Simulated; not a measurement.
# Y7Te7, LDA: a self-consistent calculation at fixed positions

Program: an electronic-structure code (development build), plane waves with its own PAW datasets. The cell is a slab in vacuum. It was generated, and needn't be a real material.

## Input

Lengths are in Å, energies in eV and positions fractional. Keys for the starting density, mixing and convergence are left out.

```yaml
crystal:
  lattice:
    - [4.298418, 0.0, 0.0]
    - [-2.208697, -3.75021, 0.0]
    - [0.0, 0.0, 32.392298]
  atoms:
    - { symbol: "Y", position: [0.290974, 0.809115, 0.081735] }
    - { symbol: "Y", position: [0.940748, 0.109276, 0.18578] }
    - { symbol: "Y", position: [0.574202, 0.425729, 0.298383] }
    - { symbol: "Y", position: [0.261439, 0.80435, 0.40381] }
    - { symbol: "Y", position: [0.850638, 0.120391, 0.512357] }
    - { symbol: "Y", position: [0.60867, 0.507301, 0.623557] }
    - { symbol: "Y", position: [0.26953, 0.738145, 0.725848] }
    - { symbol: Te, position: [0.963591, 0.10332, 0.028587] }
    - { symbol: Te, position: [0.617232, 0.428836, 0.129356] }
    - { symbol: Te, position: [0.23961, 0.709952, 0.2475] }
    - { symbol: Te, position: [0.917356, 0.082332, 0.342977] }
    - { symbol: Te, position: [0.568539, 0.415412, 0.462632] }
    - { symbol: Te, position: [0.210914, 0.721044, 0.570121] }
    - { symbol: Te, position: [0.897821, 0.090722, 0.671837] }
kpoints:
  mp_grid: { grid: [5, 5, 1], shift: [0.0, 0.0, 0.0] }
magnetization:
  spin_polarized: false
scf:
  occupations: { method: gaussian, width: 0.253 }
  lower_state_search: "off"
hamiltonian:
  pseudopotentials: { kind: paw }
  xc: lda
basis:
  ecutwfc: 420
```

## Result

- Free energy: -74024.9496 eV per cell, -5287.4964 eV per atom (its zero depends on the PAW datasets)
- Energy extrapolated to zero smearing: -74024.8138 eV per cell
- Valence electrons: 189
- k-points at the start of the run: 13
- Spin: not polarised

Electrons near each atom are the smooth valence density's integral over a sphere (radii in Å: Y 1.40, Te 1.40). The spheres may overlap, only waves up to 11 Å⁻¹ are summed, and the values aren't ionic charges.

| Atom | Electrons |
|---|---|
| Y 1 | 8.97 |
| Y 2 | 8.85 |
| Y 3 | 9.06 |
| Y 4 | 8.86 |
| Y 5 | 8.98 |
| Y 6 | 9.06 |
| Y 7 | 8.80 |
| Te 8 | 14.17 |
| Te 9 | 14.37 |
| Te 10 | 14.32 |
| Te 11 | 14.37 |
| Te 12 | 14.35 |
| Te 13 | 14.34 |
| Te 14 | 14.38 |

Long-wave Fourier components of the smooth valence density, as its integral over the cell times exp(-iG·r), in electrons:

| h k l | d, Å | Re | Im |
|---|---|---|---|
| 0 0 1 | 32.392 | -38.0 | -39.2 |
| 0 0 2 | 16.196 | 1.09 | -41.4 |
| 0 0 3 | 10.797 | 18.5 | -11.4 |
| 0 0 4 | 8.098 | -0.10 | -6.07 |
| 0 0 5 | 6.479 | -15.2 | -11.4 |
| 0 0 6 | 5.399 | 5.81 | -4.29 |
| 0 0 7 | 4.628 | 8.36 | -6.28 |
| 0 0 8 | 4.049 | 1.06 | 2.99 |
| 1 -1 0 | 3.755 | -2.24 | 12.3 |
| 0 1 0 | 3.750 | 4.90 | 0.32 |
| 1 -1 1 | 3.730 | -0.79 | -1.95 |
| 1 -1 -1 | 3.730 | 13.3 | 4.71 |
| 0 1 1 | 3.725 | 1.70 | -1.73 |
| 0 1 -1 | 3.725 | 12.7 | -9.42 |

This state isn't known to be the ground state.
